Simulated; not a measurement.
# Mo6Sn2, PBE: a self-consistent calculation at fixed positions

Program: an electronic-structure code (development build), plane waves with its own PAW datasets. The cell is strained, with displaced atoms. It was generated, and needn't be a real material.

## Input

Lengths are in Å, energies in eV and positions fractional. Keys for the starting density, mixing and convergence are left out.

```yaml
crystal:
  lattice:
    - [5.097339, -0.018523, 0.004054]
    - [-0.018523, 5.108662, 0.007485]
    - [0.004054, 0.007485, 5.104682]
  atoms:
    - { symbol: Mo, position: [0.261018, 0.997555, 0.494438] }
    - { symbol: Mo, position: [0.497503, 0.757215, 0.018162] }
    - { symbol: Mo, position: [0.743284, 0.996999, 0.490253] }
    - { symbol: Mo, position: [0.517671, 0.23116, 0.988535] }
    - { symbol: Mo, position: [0.003941, 0.488611, 0.766254] }
    - { symbol: Mo, position: [0.015226, 0.513881, 0.258623] }
    - { symbol: Sn, position: [0.001106, 0.997333, 0.993623] }
    - { symbol: Sn, position: [0.498162, 0.494865, 0.491653] }
kpoints:
  mp_grid: { grid: [4, 4, 4], shift: [0.0, 0.5, 0.5] }
magnetization:
  spin_polarized: false
scf:
  occupations: { method: fermi_dirac }
  lower_state_search: "off"
hamiltonian:
  pseudopotentials: { kind: paw }
  xc: pbe
basis:
  ecutwfc: 420
```

## Result

- Free energy: -41783.7157 eV per cell, -5222.9645 eV per atom (its zero depends on the PAW datasets)
- Energy extrapolated to zero smearing: -41783.6354 eV per cell
- Valence electrons: 112
- k-points at the start of the run: 32
- Spin: not polarised

Electrons near each atom are the smooth valence density's integral over a sphere (radii in Å: Mo 1.40, Sn 1.40). The spheres may overlap, only waves up to 11 Å⁻¹ are summed, and the values aren't ionic charges.

| Atom | Electrons |
|---|---|
| Mo 1 | 12.82 |
| Mo 2 | 12.83 |
| Mo 3 | 12.82 |
| Mo 4 | 12.83 |
| Mo 5 | 12.77 |
| Mo 6 | 12.79 |
| Sn 7 | 12.72 |
| Sn 8 | 12.70 |

Long-wave Fourier components of the smooth valence density, as its integral over the cell times exp(-iG·r), in electrons:

| h k l | d, Å | Re | Im |
|---|---|---|---|
| 0 1 0 | 5.109 | 1.93 | 0.45 |
| 0 0 1 | 5.105 | 0.47 | -1.74 |
| 1 0 0 | 5.097 | -1.24 | -0.48 |
| 1 -1 0 | 3.622 | -3.16 | 0.80 |
| 0 1 1 | 3.616 | 4.73 | 0.09 |
| 1 0 1 | 3.610 | 1.61 | 2.26 |
| 0 1 -1 | 3.606 | -1.60 | 0.01 |
| 1 0 -1 | 3.604 | 2.62 | -0.38 |
| 1 1 0 | 3.595 | -0.75 | 1.75 |
| 1 -1 -1 | 2.955 | -2.68 | 0.27 |
| 1 -1 1 | 2.952 | -0.81 | 0.13 |
| 1 1 1 | 2.944 | 0.76 | -0.46 |
| 1 1 -1 | 2.935 | -0.32 | -0.22 |
| 0 2 0 | 2.554 | 26.8 | 0.00 |

This state isn't known to be the ground state.
